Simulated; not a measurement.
# ErB2Co3, PBE: a self-consistent calculation at fixed positions

Program: an electronic-structure code (development build), plane waves with its own PAW datasets. The cell matches entry 1511011 of the Crystallography Open Database, at 1.014 times its volume per atom.

## Input

Lengths are in Å, energies in eV and positions fractional. Keys for the starting density, mixing and convergence are left out.

```yaml
crystal:
  lattice:
    - [5.0291525, 0.0, 0.0]
    - [-2.51457625, 4.35537064, 0.0]
    - [0.0, 0.0, 3.03798585]
  atoms:
    - { symbol: Er, position: [0.0, 0.0, 0.0] }
    - { symbol: B, position: [0.3333, 0.6667, 0.0] }
    - { symbol: B, position: [0.6666, 0.3333, 0.0] }
    - { symbol: Co, position: [0.5, 0.0, 0.5] }
    - { symbol: Co, position: [0.5, 0.5, 0.5] }
    - { symbol: Co, position: [0.0, 0.5, 0.5] }
kpoints:
  mp_grid: { grid: [4, 4, 6], shift: [0.0, 0.0, 0.5] }
magnetization:
  spin_polarized: true
scf:
  occupations: { method: fermi_dirac, width: 0.0295 }
hamiltonian:
  pseudopotentials: { kind: paw }
  xc: pbe
basis:
  ecutwfc: 420
```

## Result

- Free energy: -27780.1559 eV per cell, -4630.0260 eV per atom (its zero depends on the PAW datasets)
- Energy extrapolated to zero smearing: -27780.1471 eV per cell
- Valence electrons: 79
- k-points at the start of the run: 48 (the crystal's symmetry wasn't imposed)
- Spin: collinear
- Total spin moment of the cell: about 2.9 μB

Electrons near each atom are the smooth valence density's integral over a sphere (radii in Å: Er 1.40, B 1.15, Co 1.39). The spheres may overlap, only waves up to 11 Å⁻¹ are summed, and the values aren't ionic charges. The spin moments are the program's own, from other spheres that don't overlap.

| Atom | Electrons | Spin moment, μB |
|---|---|---|
| Er 1 | 19.97 | 2.73 |
| B 2 | 2.94 | -0.01 |
| B 3 | 2.94 | -0.01 |
| Co 4 | 17.31 | 0.07 |
| Co 5 | 17.31 | 0.08 |
| Co 6 | 17.31 | 0.08 |

Long-wave Fourier components of the smooth valence density, as its integral over the cell times exp(-iG·r), in electrons:

| h k l | d, Å | Re | Im |
|---|---|---|---|
| 1 0 0 | 4.355 | 0.89 | 0.00 |
| 1 -1 0 | 4.355 | 0.89 | 0.00 |
| 0 1 0 | 4.355 | 0.90 | 0.00 |
| 0 0 1 | 3.038 | -20.7 | 0.00 |
| 2 -1 0 | 2.515 | 3.14 | 0.00 |
| 1 1 0 | 2.515 | 3.14 | 0.00 |
| 1 -2 0 | 2.515 | 3.14 | 0.00 |
| 1 0 1 | 2.492 | 22.9 | 0.00 |
| 1 0 -1 | 2.492 | 22.9 | 0.00 |
| 1 -1 1 | 2.492 | 22.9 | 0.00 |
| 1 -1 -1 | 2.492 | 22.9 | 0.00 |
| 0 1 1 | 2.492 | 22.9 | 0.00 |
| 0 1 -1 | 2.492 | 22.9 | 0.00 |
| 2 0 0 | 2.178 | 41.0 | 0.00 |

This state isn't known to be the ground state. An open f shell has many self-consistent states, and a run often ends in a higher one.
